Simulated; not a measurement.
# Ir2Si2Tl, PBE0: a self-consistent calculation at fixed positions

Program: an electronic-structure code (development build), plane waves with its own PAW datasets. The cell is a known structure type with other elements put in, then strained and with its atoms displaced. It was generated, and needn't be a real material.

## Input

Lengths are in Å, energies in eV and positions fractional. Keys for the starting density, mixing and convergence are left out.

```yaml
crystal:
  lattice:
    - [0.01164, 3.471642, 0.005293]
    - [3.44707, 0.01164, 0.029467]
    - [1.666601, 1.730368, -7.351936]
  atoms:
    - { symbol: Ir, position: [0.4235, 0.420515, 0.233194] }
    - { symbol: Ir, position: [0.565984, 0.632575, 0.760797] }
    - { symbol: Si, position: [0.863026, 0.287204, 0.476887] }
    - { symbol: Si, position: [0.28914, 0.747971, 0.477359] }
    - { symbol: Tl, position: [0.012721, 0.034723, 0.984889] }
kpoints:
  mp_grid: { grid: [3, 3, 2], shift: [0, 0, 0] }
magnetization:
  spin_polarized: false
scf:
  occupations: { method: fermi_dirac }
hamiltonian:
  pseudopotentials: { kind: paw }
  xc: pbe0
basis:
  ecutwfc: 420
```

## Result

The hybrid ran on the mesh above. Its free energy and density were then corrected to a 5×5×3 mesh, by adding the change that a PBE run showed between the two meshes.

- Free energy: -36584.3502 eV per cell, -7316.8700 eV per atom (its zero depends on the PAW datasets)
- Valence electrons: 55
- k-points at the start of the run: 10
- Spin: not polarised

Electrons near each atom are the smooth valence density's integral over a sphere (radii in Å: Ir 1.40, Si 1.40, Tl 1.40). The spheres may overlap, only waves up to 11 Å⁻¹ are summed, and the values aren't ionic charges.

| Atom | Electrons |
|---|---|
| Ir 1 | 16.04 |
| Ir 2 | 15.80 |
| Si 3 | 3.83 |
| Si 4 | 3.91 |
| Tl 5 | 11.30 |

Long-wave Fourier components of the smooth valence density, as its integral over the cell times exp(-iG·r), in electrons:

| h k l | d, Å | Re | Im |
|---|---|---|---|
| 0 0 1 | 7.369 | 7.75 | 0.24 |
| 0 0 2 | 3.684 | -12.0 | 1.69 |
| 1 0 0 | 3.381 | -11.6 | -1.66 |
| 1 0 1 | 3.377 | -4.09 | -0.25 |
| 0 1 0 | 3.369 | -9.93 | 1.27 |
| 0 1 1 | 3.344 | -6.81 | 1.28 |
| 0 1 -1 | 2.844 | 16.6 | -4.00 |
| 1 0 -1 | 2.839 | 12.7 | -0.71 |
| 1 0 2 | 2.831 | 22.2 | 1.72 |
| 0 1 2 | 2.799 | 18.5 | -1.86 |
| 0 0 3 | 2.456 | 0.56 | 0.95 |
| 1 1 1 | 2.454 | 19.1 | -2.40 |
| 1 -1 0 | 2.438 | 19.3 | 4.12 |
| 1 1 0 | 2.338 | 11.7 | -2.65 |

This state isn't known to be the ground state.
